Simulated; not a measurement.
# Ti2O4, r2SCAN: a self-consistent calculation at fixed positions

Program: an electronic-structure code (development build), plane waves with its own PAW datasets. The cell matches entry 1530151 of the Crystallography Open Database, at 1.000 times its volume per atom.

## Input

Lengths are in Å, energies in eV and positions fractional. Keys for the starting density, mixing and convergence are left out.

```yaml
crystal:
  lattice:
    - [-1.89, 1.89, 4.755]
    - [1.89, -1.89, 4.755]
    - [1.89, 1.89, -4.755]
  atoms:
    - { symbol: Ti, position: [0.0, 0.0, 0.0] }
    - { symbol: Ti, position: [0.75, 0.25, 0.5] }
    - { symbol: O, position: [0.1775, 0.1775, 0.0] }
    - { symbol: O, position: [0.9275, 0.4275, 0.5] }
    - { symbol: O, position: [0.5725, 0.0725, 0.5] }
    - { symbol: O, position: [0.8225, 0.8225, 0.0] }
kpoints:
  mp_grid: { grid: [5, 5, 7], shift: [0.0, 0.0, 0.0] }
magnetization:
  spin_polarized: false
scf:
  occupations: { method: fermi_dirac }
  lower_state_search: "off"
hamiltonian:
  pseudopotentials: { kind: paw }
  xc: r2scan
basis:
  ecutwfc: 500
```

## Result

- Free energy: -7287.9943 eV per cell, -1214.6657 eV per atom (its zero depends on the PAW datasets)
- Energy extrapolated to zero smearing: -7287.9943 eV per cell
- Valence electrons: 48
- k-points at the start of the run: 54
- Spin: not polarised

Electrons near each atom are the smooth valence density's integral over a sphere (radii in Å: Ti 1.40, O 0.95). The spheres may overlap, only waves up to 11 Å⁻¹ are summed, and the values aren't ionic charges.

| Atom | Electrons |
|---|---|
| Ti 1 | 13.00 |
| Ti 2 | 13.00 |
| O 3 | 5.94 |
| O 4 | 5.94 |
| O 5 | 5.94 |
| O 6 | 5.94 |

Long-wave Fourier components of the smooth valence density, as its integral over the cell times exp(-iG·r), in electrons:

| h k l | d, Å | Re | Im |
|---|---|---|---|
| 1 0 -1 | 3.513 | 12.3 | -12.3 |
| 0 1 0 | 3.513 | 12.3 | -12.3 |
| 0 1 -1 | 3.513 | 12.3 | 12.3 |
| 1 0 0 | 3.513 | 12.3 | 12.3 |
| 2 1 -2 | 2.429 | -1.66 | -1.66 |
| 1 2 -2 | 2.429 | -1.66 | 1.66 |
| 1 2 -1 | 2.429 | -1.66 | -1.66 |
| 2 1 -1 | 2.429 | -1.66 | 1.66 |
| 2 2 -2 | 2.377 | 7.75 | 0.00 |
| 2 0 -1 | 2.330 | 2.41 | 0.00 |
| 0 2 -1 | 2.330 | 2.41 | 0.00 |
| 1 1 0 | 2.330 | 2.41 | 0.00 |
| 1 1 -2 | 2.330 | 2.41 | 0.00 |
| 1 -1 1 | 1.890 | 20.6 | 0.00 |

This state isn't known to be the ground state.
